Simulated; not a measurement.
# Cr2, PBEsol: a self-consistent calculation at fixed positions

Program: an electronic-structure code (development build), plane waves with its own PAW datasets. The cell is a known structure type with other elements put in, then strained and with its atoms displaced. It was generated, and needn't be a real material.

## Input

Lengths are in Å, energies in eV and positions fractional. Keys for the starting density, mixing and convergence are left out.

```yaml
crystal:
  lattice:
    - [1.384362, 2.417843, 0.003773]
    - [-1.403057, 2.428636, -0.003611]
    - [0.011612, 0.000147, 4.391269]
  atoms:
    - { symbol: Cr, position: [0.31479, 0.344777, 0.251555] }
    - { symbol: Cr, position: [0.672151, 0.666588, 0.743467] }
kpoints:
  mp_grid: { grid: [7, 7, 4], shift: [0.5, 0.5, 0.0] }
magnetization:
  spin_polarized: false
scf:
  occupations: { method: fermi_dirac, width: 0.0257 }
  lower_state_search: "off"
hamiltonian:
  pseudopotentials: { kind: paw }
  xc: pbesol
basis:
  ecutwfc: 420
```

## Result

- Free energy: -6696.4073 eV per cell, -3348.2037 eV per atom (its zero depends on the PAW datasets)
- Energy extrapolated to zero smearing: -6696.3988 eV per cell
- Valence electrons: 28
- k-points at the start of the run: 99
- Spin: not polarised

Electrons near each atom are the smooth valence density's integral over a sphere (radii in Å: Cr 1.40). The spheres may overlap, only waves up to 11 Å⁻¹ are summed, and the values aren't ionic charges.

| Atom | Electrons |
|---|---|
| Cr 1 | 13.30 |
| Cr 2 | 13.30 |

Long-wave Fourier components of the smooth valence density, as its integral over the cell times exp(-iG·r), in electrons:

| h k l | d, Å | Re | Im |
|---|---|---|---|
| 0 0 1 | 4.391 | -0.58 | -0.01 |
| 0 1 0 | 2.424 | -8.41 | 0.30 |
| 1 1 0 | 2.423 | -8.46 | -0.04 |
| 1 0 0 | 2.408 | -6.80 | -0.28 |
| 0 0 2 | 2.196 | -14.3 | -0.45 |
| 0 1 -1 | 2.127 | 12.0 | -0.61 |
| 1 1 1 | 2.122 | 11.9 | 0.25 |
| 1 1 -1 | 2.122 | -11.5 | 0.12 |
| 0 1 1 | 2.118 | -11.6 | 0.23 |
| 1 0 1 | 2.116 | -12.3 | -0.70 |
| 1 0 -1 | 2.107 | 12.6 | 0.32 |
| 0 1 -2 | 1.631 | 4.97 | -0.33 |
| 1 1 2 | 1.627 | 4.98 | 0.18 |
| 1 1 -2 | 1.627 | 5.85 | -0.15 |

This state isn't known to be the ground state.
